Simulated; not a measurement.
# Fe4Ho2, PBE +U: a self-consistent calculation at fixed positions

Program: an electronic-structure code (development build), plane waves with its own PAW datasets. The cell matches entry 1541031 of the Crystallography Open Database, at 0.985 times its volume per atom.

## Input

Lengths are in Å, energies in eV and positions fractional. Keys for the starting density, mixing and convergence are left out.

```yaml
crystal:
  lattice:
    - [0.0, 3.64810896, 3.64810896]
    - [3.64810896, 0.0, 3.64810896]
    - [3.64810896, 3.64810896, 0.0]
  atoms:
    - { symbol: Fe, position: [0.625, 0.625, 0.625], spin: 4.0 }
    - { symbol: Fe, position: [0.125, 0.625, 0.625], spin: 4.0 }
    - { symbol: Fe, position: [0.625, 0.625, 0.125], spin: 4.0 }
    - { symbol: Fe, position: [0.625, 0.125, 0.625], spin: 4.0 }
    - { symbol: Ho, position: [0.0, 0.0, 0.0], spin: 4.0 }
    - { symbol: Ho, position: [0.25, 0.25, 0.25], spin: 4.0 }
kpoints:
  mp_grid: { grid: [4, 4, 4], shift: [0.0, 0.0, 0.0] }
magnetization:
  spin_polarized: true
scf:
  occupations: { method: fermi_dirac }
hamiltonian:
  pseudopotentials: { kind: paw }
  xc: pbe
  hubbard:
    projectors: all-electron-ortho-atomic
    sites:
      - { species: Fe, l: d, u_eff: 4.0 }
      - { species: Ho, l: f, u_eff: 3.88 }
basis:
  ecutwfc: 420
```

## Result

- Free energy: -40549.1749 eV per cell, -6758.1958 eV per atom (its zero depends on the PAW datasets)
- Energy extrapolated to zero smearing: -40549.0845 eV per cell
- Valence electrons: 106
- k-points at the start of the run: 36 (the crystal's symmetry wasn't imposed)
- Spin: collinear
- Total spin moment of the cell: about 0.7 μB

Electrons near each atom are the smooth valence density's integral over a sphere (radii in Å: Fe 1.40, Ho 1.40). The spheres may overlap, only waves up to 11 Å⁻¹ are summed, and the values aren't ionic charges. The spin moments are the program's own, from other spheres that don't overlap.

| Atom | Electrons | Spin moment, μB |
|---|---|---|
| Fe 1 | 15.71 | 2.64 |
| Fe 2 | 15.71 | 2.64 |
| Fe 3 | 15.71 | 2.64 |
| Fe 4 | 15.71 | 2.64 |
| Ho 5 | 19.02 | -4.45 |
| Ho 6 | 19.02 | -4.45 |

Long-wave Fourier components of the smooth valence density, as its integral over the cell times exp(-iG·r), in electrons:

| h k l | d, Å | Re | Im |
|---|---|---|---|
| 0 0 1 | 4.213 | -2.60 | 2.60 |
| 0 1 0 | 4.213 | -2.60 | 2.60 |
| 1 0 0 | 4.213 | -2.60 | 2.60 |
| 1 1 1 | 4.213 | -2.60 | -2.60 |
| 0 1 -1 | 2.580 | 23.9 | 0.00 |
| 1 0 -1 | 2.580 | 23.8 | 0.00 |
| 1 1 2 | 2.580 | 23.8 | 0.00 |
| 1 2 1 | 2.580 | 23.8 | 0.00 |
| 1 -1 0 | 2.580 | 23.8 | 0.00 |
| 2 1 1 | 2.580 | 23.9 | 0.00 |
| 0 1 2 | 2.200 | 23.2 | 23.2 |
| 0 2 1 | 2.200 | 23.2 | 23.2 |
| 1 0 2 | 2.200 | 23.2 | 23.2 |
| 1 1 -1 | 2.200 | 23.2 | -23.2 |

A later search on this cell and these settings reached a lower state, so the state above isn't the ground state. An open f shell has many self-consistent states, and a run often ends in a higher one.
